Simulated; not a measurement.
# ZnTl2, PBE: a self-consistent calculation at fixed positions

Program: an electronic-structure code (development build), plane waves with its own PAW datasets. The cell is a known structure type with other elements put in, at an estimated volume. It was generated, and needn't be a real material.

## Input

Lengths are in Å, energies in eV and positions fractional. Keys for the starting density, mixing and convergence are left out.

```yaml
crystal:
  lattice:
    - [3.862652, 0.0, 0.0]
    - [-1.931326, 3.345155, 0.0]
    - [0.0, -2.2301, 6.151993]
  atoms:
    - { symbol: Zn, position: [0.0, 0.0, 0.0] }
    - { symbol: Tl, position: [0.25, 0.5, 0.75] }
    - { symbol: Tl, position: [0.75, 0.5, 0.25] }
kpoints:
  mp_grid: { grid: [6, 6, 3], shift: [0.0, 0.5, 0.5] }
magnetization:
  spin_polarized: false
scf:
  occupations: { method: fermi_dirac }
  lower_state_search: "off"
hamiltonian:
  pseudopotentials: { kind: paw }
  xc: pbe
basis:
  ecutwfc: 420
```

## Result

- Free energy: -26206.4607 eV per cell, -8735.4869 eV per atom (its zero depends on the PAW datasets)
- Energy extrapolated to zero smearing: -26206.4429 eV per cell
- Valence electrons: 38
- k-points at the start of the run: 33
- Spin: not polarised

Electrons near each atom are the smooth valence density's integral over a sphere (radii in Å: Zn 1.40, Tl 1.40). The spheres may overlap, only waves up to 11 Å⁻¹ are summed, and the values aren't ionic charges.

| Atom | Electrons |
|---|---|
| Zn 1 | 11.35 |
| Tl 2 | 11.32 |
| Tl 3 | 11.32 |

Long-wave Fourier components of the smooth valence density, as its integral over the cell times exp(-iG·r), in electrons:

| h k l | d, Å | Re | Im |
|---|---|---|---|
| 0 0 1 | 6.152 | 10.8 | 0.00 |
| 0 1 -1 | 3.292 | 8.83 | 0.00 |
| 1 0 0 | 3.292 | 8.84 | 0.00 |
| 1 -1 0 | 3.292 | 8.84 | 0.00 |
| 0 1 0 | 3.145 | -5.82 | 0.00 |
| 1 0 -1 | 3.145 | -5.84 | 0.00 |
| 1 -1 1 | 3.145 | -5.84 | 0.00 |
| 0 0 2 | 3.076 | -5.64 | 0.00 |
| 0 1 -2 | 2.708 | 20.1 | 0.00 |
| 1 0 1 | 2.708 | 20.1 | 0.00 |
| 1 -1 -1 | 2.708 | 20.1 | 0.00 |
| 0 1 1 | 2.479 | 7.45 | 0.00 |
| 1 0 -2 | 2.479 | 7.45 | 0.00 |
| 1 -1 2 | 2.479 | 7.45 | 0.00 |

This state isn't known to be the ground state.
